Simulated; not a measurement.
# Ga3P3Mn3, a composed functional: a self-consistent calculation at fixed positions

Program: an electronic-structure code (development build), plane waves with its own PAW datasets. The cell is a known structure type with other elements put in, then strained and with its atoms displaced. It was generated, and needn't be a real material.

## Input

Lengths are in Å, energies in eV and positions fractional. Keys for the starting density, mixing and convergence are left out.

```yaml
crystal:
  lattice:
    - [3.372678, 5.808413, -0.177273]
    - [-3.470765, 5.865044, -0.071181]
    - [-0.064634, -0.08739, 4.275175]
  atoms:
    - { symbol: Ga, position: [0.2869, 0.698936, 0.977925] }
    - { symbol: Ga, position: [0.784436, 0.9972, 0.956179] }
    - { symbol: Ga, position: [0.02339, 0.210448, 0.960662] }
    - { symbol: P, position: [0.550756, 0.472582, 0.52556] }
    - { symbol: P, position: [0.409081, 0.025511, 0.452871] }
    - { symbol: P, position: [0.022017, 0.53092, 0.511554] }
    - { symbol: Mn, position: [0.00558, 0.001395, 0.482444] }
    - { symbol: Mn, position: [0.324422, 0.309684, 0.037412] }
    - { symbol: Mn, position: [0.700603, 0.656265, 0.018185] }
kpoints:
  mp_grid: { grid: [3, 3, 4], shift: [0.0, 0.0, 0.5] }
magnetization:
  spin_polarized: false
scf:
  occupations: { method: fermi_dirac, width: 0.0688 }
  lower_state_search: "off"
hamiltonian:
  pseudopotentials: { kind: paw }
  xc: { exchange: r2scan, correlation: pbe }
basis:
  ecutwfc: 500
```

## Result

- Free energy: -25345.9927 eV per cell, -2816.2214 eV per atom (its zero depends on the PAW datasets)
- Energy extrapolated to zero smearing: -25345.9031 eV per cell
- Valence electrons: 99
- k-points at the start of the run: 18
- Spin: not polarised

Electrons near each atom are the smooth valence density's integral over a sphere (radii in Å: Ga 1.40, P 1.39, Mn 1.40). The spheres may overlap, only waves up to 11 Å⁻¹ are summed, and the values aren't ionic charges.

| Atom | Electrons |
|---|---|
| Ga 1 | 11.90 |
| Ga 2 | 11.93 |
| Ga 3 | 12.04 |
| P 4 | 4.09 |
| P 5 | 4.16 |
| P 6 | 4.09 |
| Mn 7 | 14.21 |
| Mn 8 | 14.25 |
| Mn 9 | 14.02 |

Long-wave Fourier components of the smooth valence density, as its integral over the cell times exp(-iG·r), in electrons:

| h k l | d, Å | Re | Im |
|---|---|---|---|
| 0 1 0 | 5.947 | 8.14 | -2.06 |
| 1 0 0 | 5.856 | 11.5 | -2.72 |
| 1 1 0 | 5.832 | 7.77 | -1.05 |
| 0 0 1 | 4.271 | 34.1 | 1.12 |
| 1 0 -1 | 3.532 | -6.06 | -3.01 |
| 1 1 -1 | 3.517 | -11.4 | -3.31 |
| 0 1 1 | 3.478 | -11.0 | 1.74 |
| 0 1 -1 | 3.460 | -9.94 | -2.45 |
| 1 -1 0 | 3.420 | 28.9 | 16.4 |
| 1 2 0 | 3.406 | 19.0 | 15.6 |
| 1 1 1 | 3.379 | -10.6 | 5.26 |
| 1 0 1 | 3.375 | -11.0 | 3.69 |
| 2 1 0 | 3.355 | 18.8 | -13.3 |
| 0 2 0 | 2.973 | -2.48 | -12.8 |

This state isn't known to be the ground state.
